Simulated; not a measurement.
# OCa2In4, PBE: a self-consistent calculation at fixed positions

Program: an electronic-structure code (development build), plane waves with its own PAW datasets. The cell is a crystal's, with a point defect. It was generated, and needn't be a real material.

## Input

Lengths are in Å, energies in eV and positions fractional. Keys for the starting density, mixing and convergence are left out.

```yaml
crystal:
  lattice:
    - [4.536155, -0.010824, -0.000979]
    - [2.28109, -5.25387, 0.019218]
    - [0.001641, 0.02749, -7.436953]
  atoms:
    - { symbol: O, position: [0.232016, 0.568969, 0.256452] }
    - { symbol: Ca, position: [0.070912, 0.853171, 0.742571] }
    - { symbol: Ca, position: [0.932531, 0.152628, 0.251539] }
    - { symbol: In, position: [0.368304, 0.281366, 0.952938] }
    - { symbol: In, position: [0.646647, 0.708938, 0.446898] }
    - { symbol: In, position: [0.639759, 0.708077, 0.048742] }
    - { symbol: In, position: [0.355429, 0.283168, 0.550365] }
kpoints:
  mp_grid: { grid: [4, 4, 3], shift: [0.0, 0.0, 0.5] }
magnetization:
  spin_polarized: false
scf:
  occupations: { method: fermi_dirac }
  lower_state_search: "off"
hamiltonian:
  pseudopotentials: { kind: paw }
  xc: pbe
basis:
  ecutwfc: 420
```

## Result

- Free energy: -26592.5803 eV per cell, -3798.9400 eV per atom (its zero depends on the PAW datasets)
- Energy extrapolated to zero smearing: -26592.5115 eV per cell
- Valence electrons: 78
- k-points at the start of the run: 26
- Spin: not polarised

Electrons near each atom are the smooth valence density's integral over a sphere (radii in Å: O 0.95, Ca 1.40, In 1.40). The spheres may overlap, only waves up to 11 Å⁻¹ are summed, and the values aren't ionic charges.

| Atom | Electrons |
|---|---|
| O 1 | 5.39 |
| Ca 2 | 8.41 |
| Ca 3 | 8.40 |
| In 4 | 11.43 |
| In 5 | 11.43 |
| In 6 | 11.42 |
| In 7 | 11.44 |

Long-wave Fourier components of the smooth valence density, as its integral over the cell times exp(-iG·r), in electrons:

| h k l | d, Å | Re | Im |
|---|---|---|---|
| 0 0 1 | 7.437 | -0.55 | -6.06 |
| 0 1 0 | 5.248 | -5.56 | 1.82 |
| 0 1 -1 | 4.303 | -2.37 | -5.61 |
| 0 1 1 | 4.273 | 2.31 | 4.98 |
| 1 1 0 | 4.171 | -9.30 | 4.23 |
| 1 0 0 | 4.157 | -10.9 | -4.87 |
| 0 0 2 | 3.718 | 10.9 | 0.00 |
| 1 1 -1 | 3.642 | 10.4 | 1.18 |
| 1 1 1 | 3.634 | -9.68 | -1.55 |
| 1 0 1 | 3.634 | 7.53 | -0.11 |
| 1 0 -1 | 3.623 | -9.97 | 1.17 |
| 0 1 -2 | 3.045 | -7.91 | -1.68 |
| 0 1 2 | 3.023 | -8.29 | -2.75 |
| 1 1 -2 | 2.779 | -24.3 | -3.59 |

This state isn't known to be the ground state.
